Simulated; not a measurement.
# CoW2B2F, PBE: a self-consistent calculation at fixed positions

Program: an electronic-structure code (development build), plane waves with its own PAW datasets. The cell is a crystal's, with a point defect. It was generated, and needn't be a real material.

## Input

Lengths are in Å, energies in eV and positions fractional. Keys for the starting density, mixing and convergence are left out.

```yaml
crystal:
  lattice:
    - [0.040544, 0.009924, 3.343327]
    - [3.608695, -2.349702, 1.70968]
    - [3.644022, 2.467317, -1.61939]
  atoms:
    - { symbol: Co, position: [0.003109, 0.999716, 0.993679], spin: 3, spin_axis: [0.56568, -0.07415, 0.82129] }
    - { symbol: W, position: [0.502718, 0.717168, 0.68669], spin: 1, spin_axis: [-0.83292, -0.54541, -0.09368] }
    - { symbol: W, position: [0.518653, 0.28869, 0.299544], spin: 1, spin_axis: [-0.18847, -0.37536, -0.90752] }
    - { symbol: B, position: [0.786306, 0.701611, 0.288411] }
    - { symbol: B, position: [0.190202, 0.292096, 0.672287] }
    - { symbol: F, position: [0.566144, 0.981934, 0.952346] }
kpoints:
  mp_grid: { grid: [6, 5, 5], shift: [0.0, 0.0, 0.5] }
magnetization:
  noncollinear: true
  spin_orbit: false
scf:
  occupations: { method: fermi_dirac, width: 0.031 }
hamiltonian:
  pseudopotentials: { kind: paw }
  xc: pbe
basis:
  ecutwfc: 420
```

## Result

- Free energy: -27003.8906 eV per cell, -4500.6484 eV per atom (its zero depends on the PAW datasets)
- Energy extrapolated to zero smearing: -27003.8831 eV per cell
- Valence electrons: 58
- k-points at the start of the run: 150
- Spin: spinor wavefunctions, with every site's spin moment under 0.01 μB

Electrons near each atom are the smooth valence density's integral over a sphere (radii in Å: Co 1.39, W 1.40, B 1.15, F 0.96). The spheres may overlap, only waves up to 11 Å⁻¹ are summed, and the values aren't ionic charges.

| Atom | Electrons |
|---|---|
| Co 1 | 19.71 |
| W 2 | 12.71 |
| W 3 | 12.58 |
| B 4 | 3.48 |
| B 5 | 3.75 |
| F 6 | 7.61 |

Long-wave Fourier components of the smooth valence density, as its integral over the cell times exp(-iG·r), in electrons:

| h k l | d, Å | Re | Im |
|---|---|---|---|
| 0 0 1 | 4.077 | 11.7 | 1.80 |
| 0 1 0 | 3.959 | 14.6 | 0.71 |
| 0 1 1 | 3.624 | 7.46 | 2.93 |
| 1 1 0 | 3.064 | 9.23 | 0.68 |
| 1 0 -1 | 3.007 | 10.6 | 2.22 |
| 1 0 0 | 2.755 | -4.71 | 2.69 |
| 1 1 -1 | 2.741 | -4.00 | 3.74 |
| 0 1 -1 | 2.413 | 24.8 | -1.74 |
| 1 1 1 | 2.235 | 14.6 | 0.04 |
| 0 1 2 | 2.188 | 20.3 | 3.87 |
| 1 2 0 | 2.188 | 14.7 | -0.15 |
| 1 0 -2 | 2.184 | 15.8 | 1.40 |
| 1 -1 -1 | 2.154 | 15.3 | 1.76 |
| 0 2 1 | 2.133 | 19.7 | 2.45 |

This state isn't known to be the ground state.
